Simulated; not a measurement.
# FZr, PBE: a self-consistent calculation at fixed positions

Program: an electronic-structure code (development build), plane waves with its own PAW datasets. The system is an isolated atom, molecule or cluster in a periodic box.

## Input

Lengths are in Å, energies in eV and positions fractional. Keys for the starting density, mixing and convergence are left out.

```yaml
crystal:
  lattice:
    - [9.716172, 0.0, 0.0]
    - [0.0, 9.011408, 0.0]
    - [0.0, 0.0, 11.102891]
  atoms:
    - { symbol: F, position: [0.659582, 0.871084, 0.815313] }
    - { symbol: Zr, position: [0.542, 0.91672, 0.017886] }
kpoints:
  mp_grid: { grid: [1, 1, 1], shift: [0.0, 0.0, 0.0] }
magnetization:
  spin_polarized: false
scf:
  occupations: { method: fermi_dirac }
  lower_state_search: "off"
hamiltonian:
  pseudopotentials: { kind: paw }
  xc: pbe
basis:
  ecutwfc: 420
```

## Result

- Free energy: -4986.2503 eV per cell, -2493.1252 eV per atom (its zero depends on the PAW datasets)
- Energy extrapolated to zero smearing: -4986.0556 eV per cell
- Valence electrons: 19
- k-points at the start of the run: 1
- Spin: not polarised

Electrons near each atom are the smooth valence density's integral over a sphere (radii in Å: F 0.96, Zr 1.40). The spheres may overlap, only waves up to 11 Å⁻¹ are summed, and the values aren't ionic charges.

| Atom | Electrons |
|---|---|
| F 1 | 6.54 |
| Zr 2 | 9.56 |

Long-wave Fourier components of the smooth valence density, as its integral over the cell times exp(-iG·r), in electrons:

| h k l | d, Å | Re | Im |
|---|---|---|---|
| 0 0 1 | 11.103 | 13.7 | 5.45 |
| 1 0 0 | 9.716 | -14.1 | 8.86 |
| 0 1 0 | 9.011 | 13.9 | 10.4 |
| 1 0 1 | 7.312 | -16.2 | 2.52 |
| 1 0 -1 | 7.312 | -6.02 | 7.37 |
| 0 1 1 | 6.997 | 6.30 | 10.4 |
| 0 1 -1 | 6.997 | 14.5 | 3.39 |
| 1 1 0 | 6.607 | -16.1 | -1.11 |
| 1 -1 0 | 6.607 | -5.10 | 13.6 |
| 1 1 1 | 5.678 | -12.8 | -6.95 |
| 1 1 -1 | 5.678 | -10.0 | 3.36 |
| 1 -1 1 | 5.678 | -11.0 | 11.2 |
| 1 -1 -1 | 5.678 | -0.49 | 6.93 |
| 0 0 2 | 5.551 | 4.36 | 2.90 |

This state isn't known to be the ground state.
